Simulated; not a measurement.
# Pb2Ni3S2, a composed functional: a self-consistent calculation at fixed positions

Program: an electronic-structure code (development build), plane waves with its own PAW datasets. The cell matches entry 9000048 of the Crystallography Open Database, at 1.047 times its volume per atom.

## Input

Lengths are in Å, energies in eV and positions fractional. Keys for the starting density, mixing and convergence are left out.

```yaml
crystal:
  lattice:
    - [2.83137, -1.634689, -4.623602]
    - [0.0, 3.269389, -4.623602]
    - [2.83137, 1.634689, 4.623602]
  atoms:
    - { symbol: Pb, position: [0.0, 0.0, 0.0] }
    - { symbol: Pb, position: [0.5, 0.5, 0.5] }
    - { symbol: Ni, position: [0.5, 0.0, 0.5] }
    - { symbol: Ni, position: [0.0, 0.5, 0.5] }
    - { symbol: Ni, position: [0.0, 0.0, 0.5] }
    - { symbol: S, position: [0.285, 0.285, 0.855] }
    - { symbol: S, position: [0.715, 0.715, 0.145] }
kpoints:
  mp_grid: { grid: [4, 4, 4], shift: [0.0, 0.0, 0.0] }
magnetization:
  spin_polarized: false
scf:
  occupations: { method: fermi_dirac }
  lower_state_search: "off"
hamiltonian:
  pseudopotentials: { kind: paw }
  xc: { exchange: r2scan, correlation: pbe }
basis:
  ecutwfc: 500
```

## Result

- Free energy: -43186.1578 eV per cell, -6169.4511 eV per atom (its zero depends on the PAW datasets)
- Energy extrapolated to zero smearing: -43186.0959 eV per cell
- Valence electrons: 94
- k-points at the start of the run: 13
- Spin: not polarised

Electrons near each atom are the smooth valence density's integral over a sphere (radii in Å: Pb 1.40, Ni 1.38, S 1.32). The spheres may overlap, only waves up to 11 Å⁻¹ are summed, and the values aren't ionic charges.

| Atom | Electrons |
|---|---|
| Pb 1 | 11.91 |
| Pb 2 | 11.95 |
| Ni 3 | 17.63 |
| Ni 4 | 17.63 |
| Ni 5 | 17.63 |
| S 6 | 5.38 |
| S 7 | 5.38 |

Long-wave Fourier components of the smooth valence density, as its integral over the cell times exp(-iG·r), in electrons:

| h k l | d, Å | Re | Im |
|---|---|---|---|
| 0 0 1 | 4.624 | -42.4 | 0.00 |
| 0 1 0 | 4.624 | 14.0 | 0.00 |
| 1 0 0 | 4.624 | 14.0 | 0.00 |
| 1 1 -1 | 4.624 | 14.0 | 0.00 |
| 0 1 -1 | 4.004 | -3.08 | 0.00 |
| 1 0 -1 | 4.004 | -3.08 | 0.00 |
| 1 1 0 | 4.004 | -3.08 | 0.00 |
| 1 0 1 | 2.831 | 3.73 | 0.00 |
| 1 1 -2 | 2.831 | 3.73 | 0.00 |
| 0 1 1 | 2.831 | 3.73 | 0.00 |
| 1 2 -1 | 2.831 | 5.40 | 0.00 |
| 1 -1 0 | 2.831 | 5.40 | 0.00 |
| 2 1 -1 | 2.831 | 5.40 | 0.00 |
| 0 1 -2 | 2.415 | 8.99 | 0.00 |

This state isn't known to be the ground state.
